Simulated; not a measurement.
# DyF6As, PBE: a self-consistent calculation at fixed positions

Program: an electronic-structure code (development build), plane waves with its own PAW datasets. The cell is a known structure type with other elements put in, then strained and with its atoms displaced. It was generated, and needn't be a real material.

## Input

Lengths are in Å, energies in eV and positions fractional. Keys for the starting density, mixing and convergence are left out.

```yaml
crystal:
  lattice:
    - [-0.01538, 3.887792, 3.867225]
    - [3.83091, 0.003716, 3.848129]
    - [3.828649, 3.866435, 0.005977]
  atoms:
    - { symbol: Dy, position: [0.501105, 0.503219, 0.498463] }
    - { symbol: F, position: [0.799103, 0.207367, 0.203568] }
    - { symbol: F, position: [0.208622, 0.798913, 0.207199] }
    - { symbol: F, position: [0.203766, 0.796604, 0.797538] }
    - { symbol: F, position: [0.791301, 0.210454, 0.789746] }
    - { symbol: F, position: [0.201819, 0.203626, 0.799587] }
    - { symbol: F, position: [0.796382, 0.803139, 0.201765] }
    - { symbol: As, position: [0.004543, 0.999972, 0.002553] }
kpoints:
  mp_grid: { grid: [4, 4, 4], shift: [0.0, 0.0, 0.0] }
magnetization:
  spin_polarized: false
scf:
  occupations: { method: fermi_dirac }
  lower_state_search: "off"
hamiltonian:
  pseudopotentials: { kind: paw }
  xc: pbe
basis:
  ecutwfc: 420
```

## Result

- Free energy: -20303.0428 eV per cell, -2537.8803 eV per atom (its zero depends on the PAW datasets)
- Energy extrapolated to zero smearing: -20302.6312 eV per cell
- Valence electrons: 77
- k-points at the start of the run: 36
- Spin: not polarised

Electrons near each atom are the smooth valence density's integral over a sphere (radii in Å: Dy 1.40, F 0.96, As 1.40). The spheres may overlap, only waves up to 11 Å⁻¹ are summed, and the values aren't ionic charges.

| Atom | Electrons |
|---|---|
| Dy 1 | 18.18 |
| F 2 | 7.01 |
| F 3 | 6.99 |
| F 4 | 7.01 |
| F 5 | 6.92 |
| F 6 | 7.03 |
| F 7 | 7.01 |
| As 8 | 22.09 |

Long-wave Fourier components of the smooth valence density, as its integral over the cell times exp(-iG·r), in electrons:

| h k l | d, Å | Re | Im |
|---|---|---|---|
| 1 0 0 | 4.474 | 6.55 | -0.22 |
| 1 1 1 | 4.450 | 6.10 | -0.45 |
| 0 1 0 | 4.444 | 6.73 | 0.08 |
| 0 0 1 | 4.441 | 6.61 | -0.32 |
| 1 0 1 | 3.875 | 39.5 | -0.68 |
| 1 1 0 | 3.855 | 40.1 | -1.17 |
| 0 1 1 | 3.837 | 39.8 | -0.71 |
| 2 1 1 | 2.742 | 14.0 | -1.02 |
| 1 -1 0 | 2.733 | 14.1 | -0.12 |
| 1 0 -1 | 2.724 | 14.5 | -0.45 |
| 0 1 -1 | 2.724 | 14.3 | 0.18 |
| 1 1 2 | 2.720 | 13.8 | -0.56 |
| 1 2 1 | 2.715 | 14.3 | -0.69 |
| 2 0 1 | 2.341 | -3.48 | -0.68 |

This state isn't known to be the ground state.
